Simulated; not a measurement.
# O8K4As4, r2SCAN: a self-consistent calculation at fixed positions

Program: an electronic-structure code (development build), plane waves with its own PAW datasets. The cell is a slab in vacuum. It was generated, and needn't be a real material.

## Input

Lengths are in Å, energies in eV and positions fractional. Keys for the starting density, mixing and convergence are left out.

```yaml
crystal:
  lattice:
    - [7.500342, 0.0, 0.0]
    - [-0.223191, -8.913591, 0.0]
    - [0.0, 0.0, 15.859639]
  atoms:
    - { symbol: O, position: [0.939809, 0.797962, 0.05406] }
    - { symbol: O, position: [0.066033, 0.332251, 0.041679] }
    - { symbol: O, position: [0.561803, 0.968338, 0.193986] }
    - { symbol: O, position: [0.441628, 0.511172, 0.175755] }
    - { symbol: K, position: [0.600494, 0.738507, 0.07559] }
    - { symbol: K, position: [0.404294, 0.383989, 0.017246] }
    - { symbol: K, position: [0.90727, 0.916722, 0.214933] }
    - { symbol: K, position: [0.099271, 0.562462, 0.148401] }
    - { symbol: O, position: [0.253148, 0.072948, 0.250874] }
    - { symbol: O, position: [0.750857, 0.586903, 0.246132] }
    - { symbol: O, position: [0.749431, 0.402065, 0.114039] }
    - { symbol: O, position: [0.255088, 0.898867, 0.118906] }
    - { symbol: As, position: [0.122896, 0.877445, 0.023979] }
    - { symbol: As, position: [0.880371, 0.249394, 0.076875] }
    - { symbol: As, position: [0.373708, 0.054184, 0.150971] }
    - { symbol: As, position: [0.638181, 0.426823, 0.212982] }
kpoints:
  mp_grid: { grid: [3, 2, 1], shift: [0.5, 0.5, 0.0] }
magnetization:
  spin_polarized: false
scf:
  occupations: { method: gaussian, width: 0.0174 }
  lower_state_search: "off"
hamiltonian:
  pseudopotentials: { kind: paw }
  xc: r2scan
basis:
  ecutwfc: 500
```

## Result

- Free energy: -30173.8348 eV per cell, -1885.8647 eV per atom (its zero depends on the PAW datasets)
- Energy extrapolated to zero smearing: -30173.8348 eV per cell
- Valence electrons: 144
- k-points at the start of the run: 3
- Spin: not polarised

Electrons near each atom are the smooth valence density's integral over a sphere (radii in Å: O 0.95, K 1.40, As 1.40). The spheres may overlap, only waves up to 11 Å⁻¹ are summed, and the values aren't ionic charges.

| Atom | Electrons |
|---|---|
| O 1 | 5.82 |
| O 2 | 5.75 |
| O 3 | 5.66 |
| O 4 | 5.69 |
| K 5 | 7.83 |
| K 6 | 7.83 |
| K 7 | 7.82 |
| K 8 | 7.83 |
| O 9 | 5.53 |
| O 10 | 5.67 |
| O 11 | 5.80 |
| O 12 | 5.86 |
| As 13 | 15.23 |
| As 14 | 14.98 |
| As 15 | 15.44 |
| As 16 | 15.39 |

Long-wave Fourier components of the smooth valence density, as its integral over the cell times exp(-iG·r), in electrons:

| h k l | d, Å | Re | Im |
|---|---|---|---|
| 0 0 1 | 15.860 | 87.7 | -90.6 |
| 0 1 0 | 8.914 | 2.68 | -2.74 |
| 0 0 2 | 7.930 | -2.06 | -81.2 |
| 0 1 1 | 7.770 | 0.56 | -1.58 |
| 0 1 -1 | 7.770 | 6.06 | -1.15 |
| 1 0 0 | 7.498 | 0.86 | 0.27 |
| 1 0 1 | 6.779 | 17.3 | 3.26 |
| 1 0 -1 | 6.779 | 2.59 | -16.4 |
| 0 1 2 | 5.925 | 0.25 | -0.81 |
| 0 1 -2 | 5.925 | 6.92 | 3.44 |
| 1 -1 0 | 5.810 | 3.46 | -33.5 |
| 1 1 0 | 5.668 | 14.7 | -20.9 |
| 1 -1 1 | 5.455 | -28.4 | -13.3 |
| 1 -1 -1 | 5.455 | 23.3 | -11.2 |

This state isn't known to be the ground state.
